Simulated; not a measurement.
# Zr10Si6, PBE: a self-consistent calculation at fixed positions

Program: an electronic-structure code (development build), plane waves with its own PAW datasets. The cell matches entry 1540890 of the Crystallography Open Database, at 1.001 times its volume per atom.

## Input

Lengths are in Å, energies in eV and positions fractional. Keys for the starting density, mixing and convergence are left out.

```yaml
crystal:
  lattice:
    - [7.88815659, 0.0, 0.0]
    - [-3.94407829, 6.83134766, 0.0]
    - [0.0, 0.0, 5.55951995]
  atoms:
    - { symbol: Zr, position: [0.25, 0.0, 0.25] }
    - { symbol: Zr, position: [0.25, 0.25, 0.75] }
    - { symbol: Zr, position: [0.0, 0.25, 0.25] }
    - { symbol: Zr, position: [0.75, 0.0, 0.75] }
    - { symbol: Zr, position: [0.75, 0.75, 0.25] }
    - { symbol: Zr, position: [0.0, 0.75, 0.75] }
    - { symbol: Zr, position: [0.3333, 0.6667, 0.0] }
    - { symbol: Zr, position: [0.6666, 0.3333, 0.5] }
    - { symbol: Zr, position: [0.6667, 0.3333, 0.0] }
    - { symbol: Zr, position: [0.3334, 0.6667, 0.5] }
    - { symbol: Si, position: [0.61, 0.0, 0.25] }
    - { symbol: Si, position: [0.61, 0.61, 0.75] }
    - { symbol: Si, position: [0.0, 0.61, 0.25] }
    - { symbol: Si, position: [0.39, 0.0, 0.75] }
    - { symbol: Si, position: [0.39, 0.39, 0.25] }
    - { symbol: Si, position: [0.0, 0.39, 0.75] }
kpoints:
  mp_grid: { grid: [3, 3, 3], shift: [0.0, 0.0, 0.0] }
magnetization:
  spin_polarized: false
scf:
  occupations: { method: fermi_dirac }
hamiltonian:
  pseudopotentials: { kind: paw }
  xc: pbe
basis:
  ecutwfc: 420
```

## Result

- Free energy: -45666.3474 eV per cell, -2854.1467 eV per atom (its zero depends on the PAW datasets)
- Energy extrapolated to zero smearing: -45666.1703 eV per cell
- Valence electrons: 144
- k-points at the start of the run: 10
- Spin: not polarised

Electrons near each atom are the smooth valence density's integral over a sphere (radii in Å: Zr 1.40, Si 1.40). The spheres may overlap, only waves up to 11 Å⁻¹ are summed, and the values aren't ionic charges.

| Atom | Electrons |
|---|---|
| Zr 1 | 10.04 |
| Zr 2 | 10.04 |
| Zr 3 | 10.04 |
| Zr 4 | 10.04 |
| Zr 5 | 10.04 |
| Zr 6 | 10.04 |
| Zr 7 | 10.31 |
| Zr 8 | 10.31 |
| Zr 9 | 10.31 |
| Zr 10 | 10.31 |
| Si 11 | 3.61 |
| Si 12 | 3.61 |
| Si 13 | 3.61 |
| Si 14 | 3.61 |
| Si 15 | 3.61 |
| Si 16 | 3.61 |

Long-wave Fourier components of the smooth valence density, as its integral over the cell times exp(-iG·r), in electrons:

| h k l | d, Å | Re | Im |
|---|---|---|---|
| 0 1 0 | 6.831 | -3.51 | 0.00 |
| 1 0 0 | 6.831 | -3.52 | 0.00 |
| 1 -1 0 | 6.831 | -3.52 | 0.00 |
| 1 1 0 | 3.944 | 10.3 | 0.00 |
| 1 -2 0 | 3.944 | 10.3 | 0.00 |
| 2 -1 0 | 3.944 | 10.3 | 0.00 |
| 0 2 0 | 3.416 | -23.3 | 0.00 |
| 2 0 0 | 3.416 | -23.3 | 0.00 |
| 2 -2 0 | 3.416 | -23.3 | 0.00 |
| 1 1 1 | 3.217 | -19.4 | 0.00 |
| 1 1 -1 | 3.217 | 19.4 | 0.00 |
| 1 -2 1 | 3.217 | -19.4 | 0.00 |
| 1 -2 -1 | 3.217 | 19.4 | 0.00 |
| 2 -1 1 | 3.217 | 19.4 | 0.00 |

This state isn't known to be the ground state.
